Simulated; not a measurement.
# Gd2Zn2, PBE: a self-consistent calculation at fixed positions

Program: an electronic-structure code (development build), plane waves with its own PAW datasets. The cell matches entry 1522091 of the Crystallography Open Database, at 0.972 times its volume per atom.

## Input

Lengths are in Å, energies in eV and positions fractional. Keys for the starting density, mixing and convergence are left out.

```yaml
crystal:
  lattice:
    - [3.5840311, 0.0, 0.0]
    - [0.0, 3.5840311, 0.0]
    - [0.0, 0.0, 7.1680622]
  atoms:
    - { symbol: Gd, position: [0.0, 0.0, 0.0] }
    - { symbol: Gd, position: [0.0, 0.0, 0.5] }
    - { symbol: Zn, position: [0.5, 0.5, 0.25] }
    - { symbol: Zn, position: [0.5, 0.5, 0.75] }
kpoints:
  mp_grid: { grid: [5, 5, 3], shift: [0.0, 0.0, 0.5] }
magnetization:
  spin_polarized: true
scf:
  occupations: { method: fermi_dirac, width: 0.0655 }
hamiltonian:
  pseudopotentials: { kind: paw }
  xc: pbe
basis:
  ecutwfc: 420
```

## Result

- Free energy: -25303.9410 eV per cell, -6325.9852 eV per atom (its zero depends on the PAW datasets)
- Energy extrapolated to zero smearing: -25303.9128 eV per cell
- Valence electrons: 60
- k-points at the start of the run: 12
- Spin: collinear
- Total spin moment of the cell: about 15.0 μB

Electrons near each atom are the smooth valence density's integral over a sphere (radii in Å: Gd 1.40, Zn 1.40). The spheres may overlap, only waves up to 11 Å⁻¹ are summed, and the values aren't ionic charges. The spin moments are the program's own, from other spheres that don't overlap.

| Atom | Electrons | Spin moment, μB |
|---|---|---|
| Gd 1 | 15.81 | 7.13 |
| Gd 2 | 15.81 | 7.13 |
| Zn 3 | 11.22 | 0.04 |
| Zn 4 | 11.22 | 0.04 |

Long-wave Fourier components of the smooth valence density, as its integral over the cell times exp(-iG·r), in electrons:

| h k l | d, Å | Re | Im |
|---|---|---|---|
| 0 0 2 | 3.584 | 5.32 | 0.00 |
| 0 1 0 | 3.584 | 5.31 | 0.00 |
| 1 0 0 | 3.584 | 5.31 | 0.00 |
| 0 1 2 | 2.534 | 32.8 | 0.00 |
| 0 1 -2 | 2.534 | 32.8 | 0.00 |
| 1 0 2 | 2.534 | 32.8 | 0.00 |
| 1 0 -2 | 2.534 | 32.8 | 0.00 |
| 1 1 0 | 2.534 | 32.8 | 0.00 |
| 1 -1 0 | 2.534 | 32.8 | 0.00 |
| 1 1 2 | 2.069 | 0.88 | 0.00 |
| 1 1 -2 | 2.069 | 0.88 | 0.00 |
| 1 -1 2 | 2.069 | 0.88 | 0.00 |
| 1 -1 -2 | 2.069 | 0.88 | 0.00 |
| 0 0 4 | 1.792 | 22.4 | 0.00 |

This state isn't known to be the ground state.
